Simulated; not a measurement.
# O2ErRb, PBE: a self-consistent calculation at fixed positions

Program: an electronic-structure code (development build), plane waves with its own PAW datasets. The cell matches entry 1528050 of the Crystallography Open Database, at 0.984 times its volume per atom.

## Input

Lengths are in Å, energies in eV and positions fractional. Keys for the starting density, mixing and convergence are left out.

```yaml
crystal:
  lattice:
    - [3.431614, 0.0, 0.0]
    - [-1.715807, 2.971867, 0.0]
    - [-1.715807, 0.990622, 6.432208]
  atoms:
    - { symbol: O, position: [0.223, 0.777, 0.669] }
    - { symbol: O, position: [0.777, 0.223, 0.331] }
    - { symbol: Er, position: [0.5, 0.5, 0.5] }
    - { symbol: Rb, position: [0.0, 0.0, 0.0] }
kpoints:
  mp_grid: { grid: [6, 6, 3], shift: [0.5, 0.5, 0.5] }
magnetization:
  spin_polarized: false
scf:
  occupations: { method: fermi_dirac }
  lower_state_search: "off"
hamiltonian:
  pseudopotentials: { kind: paw }
  xc: pbe
basis:
  ecutwfc: 420
```

## Result

- Free energy: -16492.7635 eV per cell, -4123.1909 eV per atom (its zero depends on the PAW datasets)
- Energy extrapolated to zero smearing: -16492.4997 eV per cell
- Valence electrons: 43
- k-points at the start of the run: 33
- Spin: not polarised

Electrons near each atom are the smooth valence density's integral over a sphere (radii in Å: O 0.95, Er 1.40, Rb 1.40). The spheres may overlap, only waves up to 11 Å⁻¹ are summed, and the values aren't ionic charges.

| Atom | Electrons |
|---|---|
| O 1 | 5.67 |
| O 2 | 5.67 |
| Er 3 | 20.23 |
| Rb 4 | 7.53 |

Long-wave Fourier components of the smooth valence density, as its integral over the cell times exp(-iG·r), in electrons:

| h k l | d, Å | Re | Im |
|---|---|---|---|
| 0 0 1 | 6.432 | -18.0 | 0.00 |
| 0 0 2 | 3.216 | 14.6 | 0.00 |
| 0 1 0 | 2.937 | -8.69 | 0.00 |
| 1 0 0 | 2.937 | -8.69 | 0.00 |
| 1 -1 -1 | 2.937 | -8.69 | 0.00 |
| 1 -1 0 | 2.840 | 9.55 | 0.00 |
| 0 1 1 | 2.840 | 9.55 | 0.00 |
| 1 0 -1 | 2.840 | 9.55 | 0.00 |
| 0 1 -1 | 2.530 | 22.3 | 0.00 |
| 1 0 1 | 2.530 | 22.3 | 0.00 |
| 1 -1 -2 | 2.530 | 22.3 | 0.00 |
| 0 1 2 | 2.355 | -3.76 | 0.00 |
| 1 0 -2 | 2.355 | -3.76 | 0.00 |
| 1 -1 1 | 2.355 | -3.76 | 0.00 |

This state isn't known to be the ground state.
